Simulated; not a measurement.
# W2Co2AlC, r2SCAN: a self-consistent calculation at fixed positions

Program: an electronic-structure code (development build), plane waves with its own PAW datasets. The cell is a known structure type with other elements put in, at an estimated volume. It was generated, and needn't be a real material.

## Input

Lengths are in Å, energies in eV and positions fractional. Keys for the starting density, mixing and convergence are left out.

```yaml
crystal:
  lattice:
    - [-1.868535, 2.767368, 4.002257]
    - [3.737069, 0.0, 0.0]
    - [1.868535, 2.767368, -4.002257]
  atoms:
    - { symbol: W, position: [0.19019, 0.69019, 0.80981] }
    - { symbol: W, position: [0.80981, 0.30981, 0.19019] }
    - { symbol: Co, position: [0.29263, 0.0, 0.29263] }
    - { symbol: Co, position: [0.70737, 0.0, 0.70737] }
    - { symbol: Al, position: [0.5, 0.5, 0.5] }
    - { symbol: C, position: [0.0, 0.0, 0.0] }
kpoints:
  mp_grid: { grid: [4, 5, 4], shift: [0.0, 0.5, 0.0] }
magnetization:
  spin_polarized: false
scf:
  occupations: { method: fermi_dirac, width: 0.0347 }
  lower_state_search: "off"
hamiltonian:
  pseudopotentials: { kind: paw }
  xc: r2scan
basis:
  ecutwfc: 500
```

## Result

- Free energy: -31844.9897 eV per cell, -5307.4983 eV per atom (its zero depends on the PAW datasets)
- Energy extrapolated to zero smearing: -31844.9744 eV per cell
- Valence electrons: 69
- k-points at the start of the run: 27
- Spin: not polarised

Electrons near each atom are the smooth valence density's integral over a sphere (radii in Å: W 1.40, Co 1.39, Al 1.40, C 1.06). The spheres may overlap, only waves up to 11 Å⁻¹ are summed, and the values aren't ionic charges.

| Atom | Electrons |
|---|---|
| W 1 | 11.95 |
| W 2 | 11.95 |
| Co 3 | 17.98 |
| Co 4 | 17.98 |
| Al 5 | 2.92 |
| C 6 | 4.55 |

Long-wave Fourier components of the smooth valence density, as its integral over the cell times exp(-iG·r), in electrons:

| h k l | d, Å | Re | Im |
|---|---|---|---|
| 0 0 1 | 4.552 | 1.27 | 0.00 |
| 1 0 0 | 4.552 | 1.27 | 0.00 |
| 1 0 -1 | 4.002 | 18.9 | 0.00 |
| 0 1 0 | 3.386 | 22.5 | 0.00 |
| 1 -1 -1 | 3.386 | 22.5 | 0.00 |
| 0 1 1 | 3.097 | -18.9 | 0.00 |
| 1 -1 0 | 3.097 | -18.9 | 0.00 |
| 1 0 1 | 2.767 | -5.42 | 0.00 |
| 0 1 -1 | 2.449 | 4.04 | 0.00 |
| 1 1 0 | 2.449 | 4.04 | 0.00 |
| 1 -1 -2 | 2.449 | 4.05 | 0.00 |
| 2 -1 -1 | 2.449 | 4.05 | 0.00 |
| 1 0 -2 | 2.404 | -13.8 | 0.00 |
| 2 0 -1 | 2.404 | -13.8 | 0.00 |

This state isn't known to be the ground state.
